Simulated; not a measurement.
# Br6C2H2, r2SCAN: a self-consistent calculation at fixed positions

Program: an electronic-structure code (development build), plane waves with its own PAW datasets. The cell is a slab in vacuum. It was generated, and needn't be a real material.

## Input

Lengths are in Å, energies in eV and positions fractional. Keys for the starting density, mixing and convergence are left out.

```yaml
crystal:
  lattice:
    - [6.190393, 0.0, 0.0]
    - [3.009129, -5.586303, 0.0]
    - [0.0, 0.0, 19.87018]
  atoms:
    - { symbol: Br, position: [0.919567, 0.663885, 0.227049] }
    - { symbol: Br, position: [0.624248, 0.047005, 0.053609] }
    - { symbol: Br, position: [0.702168, 0.329989, 0.231623] }
    - { symbol: Br, position: [0.072973, 0.293885, 0.044827] }
    - { symbol: Br, position: [0.36497, 0.918988, 0.239918] }
    - { symbol: Br, position: [0.286658, 0.642849, 0.044502] }
    - { symbol: C, position: [0.641596, 0.663266, 0.252939] }
    - { symbol: C, position: [0.320467, 0.315172, 0.074326] }
    - { symbol: H, position: [0.671473, 0.618331, 0.314681] }
    - { symbol: H, position: [0.340809, 0.322307, 0.137942] }
kpoints:
  mp_grid: { grid: [4, 3, 1], shift: [0.0, 0.0, 0.0] }
magnetization:
  spin_polarized: false
scf:
  occupations: { method: fermi_dirac }
  lower_state_search: "off"
hamiltonian:
  pseudopotentials: { kind: paw }
  xc: r2scan
basis:
  ecutwfc: 500
```

## Result

- Free energy: -17289.5233 eV per cell, -1728.9523 eV per atom (its zero depends on the PAW datasets)
- Energy extrapolated to zero smearing: -17289.5233 eV per cell
- Valence electrons: 52
- k-points at the start of the run: 7
- Spin: not polarised

Electrons near each atom are the smooth valence density's integral over a sphere (radii in Å: Br 1.40, C 1.06, H 0.66). The spheres may overlap, only waves up to 11 Å⁻¹ are summed, and the values aren't ionic charges.

| Atom | Electrons |
|---|---|
| Br 1 | 6.38 |
| Br 2 | 6.24 |
| Br 3 | 6.14 |
| Br 4 | 6.51 |
| Br 5 | 6.45 |
| Br 6 | 6.08 |
| C 7 | 4.23 |
| C 8 | 4.11 |
| H 9 | 0.72 |
| H 10 | 0.69 |

Long-wave Fourier components of the smooth valence density, as its integral over the cell times exp(-iG·r), in electrons:

| h k l | d, Å | Re | Im |
|---|---|---|---|
| 0 0 1 | 19.870 | 25.6 | -33.8 |
| 0 0 2 | 9.935 | -5.17 | -18.1 |
| 0 0 3 | 6.623 | 6.16 | 2.72 |
| 0 1 0 | 5.586 | -4.36 | -0.39 |
| 1 0 0 | 5.450 | -5.01 | -0.47 |
| 1 1 0 | 5.379 | -5.55 | -1.19 |
| 0 1 1 | 5.378 | 1.66 | -2.02 |
| 0 1 -1 | 5.378 | -4.32 | -8.74 |
| 1 0 1 | 5.256 | 2.79 | -2.24 |
| 1 0 -1 | 5.256 | -5.38 | -10.3 |
| 1 1 1 | 5.192 | -7.82 | 9.07 |
| 1 1 -1 | 5.192 | 1.23 | 2.20 |
| 0 0 4 | 4.968 | 20.3 | -11.6 |
| 0 1 2 | 4.869 | -2.55 | -7.58 |

This state isn't known to be the ground state.
